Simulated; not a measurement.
# SnScPd2, PBE: a self-consistent calculation at fixed positions

Program: an electronic-structure code (development build), plane waves with its own PAW datasets. The cell matches entry 1523931 of the Crystallography Open Database, at 0.986 times its volume per atom.

## Input

Lengths are in Å, energies in eV and positions fractional. Keys for the starting density, mixing and convergence are left out.

```yaml
crystal:
  lattice:
    - [0.0, 3.239602, 3.239602]
    - [3.239602, 0.0, 3.239602]
    - [3.239602, 3.239602, 0.0]
  atoms:
    - { symbol: Sn, position: [0.5, 0.5, 0.5] }
    - { symbol: Sc, position: [0.0, 0.0, 0.0] }
    - { symbol: Pd, position: [0.25, 0.25, 0.25] }
    - { symbol: Pd, position: [0.75, 0.75, 0.75] }
kpoints:
  mp_grid: { grid: [5, 5, 5], shift: [0.0, 0.0, 0.0] }
magnetization:
  spin_polarized: false
scf:
  occupations: { method: fermi_dirac }
  lower_state_search: "off"
hamiltonian:
  pseudopotentials: { kind: paw }
  xc: pbe
basis:
  ecutwfc: 420
```

## Result

- Free energy: -22109.1205 eV per cell, -5527.2801 eV per atom (its zero depends on the PAW datasets)
- Energy extrapolated to zero smearing: -22109.0822 eV per cell
- Valence electrons: 61
- k-points at the start of the run: 10
- Spin: not polarised

Electrons near each atom are the smooth valence density's integral over a sphere (radii in Å: Sn 1.40, Sc 1.40, Pd 1.40). The spheres may overlap, only waves up to 11 Å⁻¹ are summed, and the values aren't ionic charges.

| Atom | Electrons |
|---|---|
| Sn 1 | 12.41 |
| Sc 2 | 9.66 |
| Pd 3 | 17.43 |
| Pd 4 | 17.43 |

Long-wave Fourier components of the smooth valence density, as its integral over the cell times exp(-iG·r), in electrons:

| h k l | d, Å | Re | Im |
|---|---|---|---|
| 0 0 1 | 3.741 | -2.18 | 0.00 |
| 0 1 0 | 3.741 | -2.18 | 0.00 |
| 1 0 0 | 3.741 | -2.18 | 0.00 |
| 1 1 1 | 3.741 | -2.18 | 0.00 |
| 0 1 1 | 3.240 | -9.32 | 0.00 |
| 1 0 1 | 3.240 | -9.32 | 0.00 |
| 1 1 0 | 3.240 | -9.32 | 0.00 |
| 0 1 -1 | 2.291 | 28.8 | 0.00 |
| 1 0 -1 | 2.291 | 28.8 | 0.00 |
| 1 1 2 | 2.291 | 28.8 | 0.00 |
| 1 2 1 | 2.291 | 28.8 | 0.00 |
| 1 -1 0 | 2.291 | 28.8 | 0.00 |
| 2 1 1 | 2.291 | 28.8 | 0.00 |
| 1 1 -1 | 1.954 | -1.12 | 0.00 |

This state isn't known to be the ground state.
